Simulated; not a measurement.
# OBr2Sr4, a composed functional: a self-consistent calculation at fixed positions

Program: an electronic-structure code (development build), plane waves with its own PAW datasets. The cell is a known structure type with other elements put in, then strained and with its atoms displaced. It was generated, and needn't be a real material.

## Input

Lengths are in Å, energies in eV and positions fractional. Keys for the starting density, mixing and convergence are left out.

```yaml
crystal:
  lattice:
    - [-0.010351, 4.719273, 0.018606]
    - [4.792182, -0.010351, -0.009731]
    - [2.406959, 2.323785, -7.860019]
  atoms:
    - { symbol: O, position: [0.014285, 0.999171, 0.002953] }
    - { symbol: Br, position: [0.345671, 0.34952, 0.303152] }
    - { symbol: Br, position: [0.649842, 0.670598, 0.701508] }
    - { symbol: Sr, position: [0.151191, 0.15068, 0.698927] }
    - { symbol: Sr, position: [0.853307, 0.864044, 0.301841] }
    - { symbol: Sr, position: [0.478786, 0.991788, 0.012632] }
    - { symbol: Sr, position: [0.015797, 0.469764, 0.997718] }
kpoints:
  mp_grid: { grid: [4, 4, 3], shift: [0.5, 0.0, 0.5] }
magnetization:
  spin_polarized: false
scf:
  occupations: { method: cold, width: 0.0966 }
  lower_state_search: "off"
hamiltonian:
  pseudopotentials: { kind: paw }
  xc: { exchange: r2scan, correlation: pbe }
basis:
  ecutwfc: 500
```

## Result

- Free energy: -20376.8593 eV per cell, -2910.9799 eV per atom (its zero depends on the PAW datasets)
- Energy extrapolated to zero smearing: -20376.8586 eV per cell
- Valence electrons: 60
- k-points at the start of the run: 24
- Spin: not polarised

Electrons near each atom are the smooth valence density's integral over a sphere (radii in Å: O 0.95, Br 1.40, Sr 1.40). The spheres may overlap, only waves up to 11 Å⁻¹ are summed, and the values aren't ionic charges.

| Atom | Electrons |
|---|---|
| O 1 | 5.84 |
| Br 2 | 6.15 |
| Br 3 | 6.14 |
| Sr 4 | 8.15 |
| Sr 5 | 8.17 |
| Sr 6 | 8.36 |
| Sr 7 | 8.35 |

Long-wave Fourier components of the smooth valence density, as its integral over the cell times exp(-iG·r), in electrons:

| h k l | d, Å | Re | Im |
|---|---|---|---|
| 0 0 1 | 7.864 | 13.8 | -0.61 |
| 0 1 1 | 4.589 | 6.88 | -1.55 |
| 0 1 0 | 4.579 | 8.86 | -0.98 |
| 1 0 0 | 4.530 | 7.87 | -2.25 |
| 1 0 1 | 4.510 | 7.40 | -1.67 |
| 0 0 2 | 3.932 | 1.05 | -0.73 |
| 0 1 2 | 3.544 | 1.31 | -2.07 |
| 0 1 -1 | 3.530 | 1.88 | -0.03 |
| 1 0 -1 | 3.521 | 1.72 | -1.82 |
| 1 0 2 | 3.494 | 1.47 | -0.78 |
| 1 -1 0 | 3.370 | 11.9 | 1.47 |
| 1 1 1 | 3.355 | 11.6 | -2.70 |
| 1 -1 -1 | 3.107 | -9.55 | 0.03 |
| 1 1 0 | 3.089 | -9.51 | -1.47 |

This state isn't known to be the ground state.
